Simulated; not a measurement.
# CaGe3, HSE06: a self-consistent calculation at fixed positions

Program: an electronic-structure code (development build), plane waves with its own PAW datasets. The cell is a known structure type with other elements put in, then strained and with its atoms displaced. It was generated, and needn't be a real material.

## Input

Lengths are in Å, energies in eV and positions fractional. Keys for the starting density, mixing and convergence are left out.

```yaml
crystal:
  lattice:
    - [4.519313, 0.000268, -0.028506]
    - [0.000268, 4.325273, 0.031566]
    - [-0.028506, 0.031566, 4.456488]
  atoms:
    - { symbol: Ca, position: [0.001793, 0.112753, 0.998299] }
    - { symbol: Ge, position: [0.981331, 0.560701, 0.508002] }
    - { symbol: Ge, position: [0.536633, 0.923785, 0.514354] }
    - { symbol: Ge, position: [0.478303, 0.521834, 0.989644] }
kpoints:
  mp_grid: { grid: [3, 3, 3], shift: [0, 0, 0] }
magnetization:
  spin_polarized: false
scf:
  occupations: { method: fermi_dirac, width: 0.1454 }
hamiltonian:
  pseudopotentials: { kind: paw }
  xc: hse06
basis:
  ecutwfc: 420
```

## Result

The hybrid ran on the mesh above. Its free energy and density were then corrected to a 4×4×4 mesh, by adding the change that a PBE run showed between the two meshes.

- Free energy: -14705.4558 eV per cell, -3676.3640 eV per atom (its zero depends on the PAW datasets)
- Valence electrons: 52
- k-points at the start of the run: 14
- Spin: not polarised

Electrons near each atom are the smooth valence density's integral over a sphere (radii in Å: Ca 1.40, Ge 1.40). The spheres may overlap, only waves up to 11 Å⁻¹ are summed, and the values aren't ionic charges.

| Atom | Electrons |
|---|---|
| Ca 1 | 8.52 |
| Ge 2 | 12.78 |
| Ge 3 | 12.75 |
| Ge 4 | 12.73 |

Long-wave Fourier components of the smooth valence density, as its integral over the cell times exp(-iG·r), in electrons:

| h k l | d, Å | Re | Im |
|---|---|---|---|
| 1 0 0 | 4.519 | -3.91 | 2.34 |
| 0 0 1 | 4.456 | -4.22 | 2.45 |
| 0 1 0 | 4.325 | -6.34 | 6.33 |
| 1 0 -1 | 3.193 | -4.06 | -3.92 |
| 1 0 1 | 3.153 | -4.41 | -5.78 |
| 0 1 1 | 3.126 | -5.63 | -10.9 |
| 1 1 0 | 3.125 | -4.97 | -3.64 |
| 1 -1 0 | 3.124 | -2.29 | 8.08 |
| 0 1 -1 | 3.081 | -4.34 | -10.2 |
| 1 -1 -1 | 2.581 | 27.0 | 4.37 |
| 1 1 1 | 2.560 | 29.3 | -3.89 |
| 1 1 -1 | 2.557 | 29.0 | -2.71 |
| 1 -1 1 | 2.535 | 25.6 | 3.50 |
| 2 0 0 | 2.260 | 26.8 | 0.40 |

This state isn't known to be the ground state.
